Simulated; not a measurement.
# Y2Mn2C6, r2SCAN: a self-consistent calculation at fixed positions

Program: an electronic-structure code (development build), plane waves with its own PAW datasets. The cell is a known structure type with other elements put in, at an estimated volume. It was generated, and needn't be a real material.

## Input

Lengths are in Å, energies in eV and positions fractional. Keys for the starting density, mixing and convergence are left out.

```yaml
crystal:
  lattice:
    - [1.796518, 3.111671, 0.0]
    - [-3.593046, 0.0, 0.0]
    - [0.0, 0.0, 11.237578]
  atoms:
    - { symbol: "Y", position: [0.0, 0.0, 0.0] }
    - { symbol: "Y", position: [0.0, 0.0, 0.5] }
    - { symbol: Mn, position: [0.66667, 0.33334, 0.25] }
    - { symbol: Mn, position: [0.33333, 0.66667, 0.75] }
    - { symbol: C, position: [0.0, 0.0, 0.25] }
    - { symbol: C, position: [0.0, 0.0, 0.75] }
    - { symbol: C, position: [0.66667, 0.33334, 0.08707] }
    - { symbol: C, position: [0.33333, 0.66667, 0.58707] }
    - { symbol: C, position: [0.66667, 0.33334, 0.41293] }
    - { symbol: C, position: [0.33334, 0.66667, 0.91293] }
kpoints:
  mp_grid: { grid: [6, 6, 2], shift: [0.0, 0.0, 0.0] }
magnetization:
  spin_polarized: false
scf:
  occupations: { method: fermi_dirac }
  lower_state_search: "off"
hamiltonian:
  pseudopotentials: { kind: paw }
  xc: r2scan
basis:
  ecutwfc: 500
```

## Result

- Free energy: -17025.9147 eV per cell, -1702.5915 eV per atom (its zero depends on the PAW datasets)
- Energy extrapolated to zero smearing: -17025.8634 eV per cell
- Valence electrons: 76
- k-points at the start of the run: 14
- Spin: not polarised

Electrons near each atom are the smooth valence density's integral over a sphere (radii in Å: Y 1.40, Mn 1.40, C 1.06). The spheres may overlap, only waves up to 11 Å⁻¹ are summed, and the values aren't ionic charges.

| Atom | Electrons |
|---|---|
| Y 1 | 9.34 |
| Y 2 | 9.34 |
| Mn 3 | 15.51 |
| Mn 4 | 15.51 |
| C 5 | 3.47 |
| C 6 | 3.47 |
| C 7 | 3.79 |
| C 8 | 3.79 |
| C 9 | 3.79 |
| C 10 | 3.79 |

Long-wave Fourier components of the smooth valence density, as its integral over the cell times exp(-iG·r), in electrons:

| h k l | d, Å | Re | Im |
|---|---|---|---|
| 0 0 2 | 5.619 | -9.79 | 0.00 |
| 1 0 0 | 3.112 | 0.09 | 0.00 |
| 0 1 0 | 3.112 | 0.09 | 0.00 |
| 1 -1 0 | 3.112 | 0.09 | 0.00 |
| 0 1 1 | 2.999 | -22.2 | 0.00 |
| 0 1 -1 | 2.999 | 22.2 | 0.00 |
| 1 0 1 | 2.999 | 22.2 | 0.00 |
| 1 0 -1 | 2.999 | -22.2 | 0.00 |
| 1 -1 1 | 2.999 | -22.2 | 0.00 |
| 1 -1 -1 | 2.999 | 22.2 | 0.00 |
| 0 0 4 | 2.809 | 28.9 | 0.00 |
| 1 0 2 | 2.722 | 13.1 | 0.00 |
| 1 0 -2 | 2.722 | 13.1 | 0.00 |
| 0 1 2 | 2.722 | 13.1 | 0.00 |

This state isn't known to be the ground state.
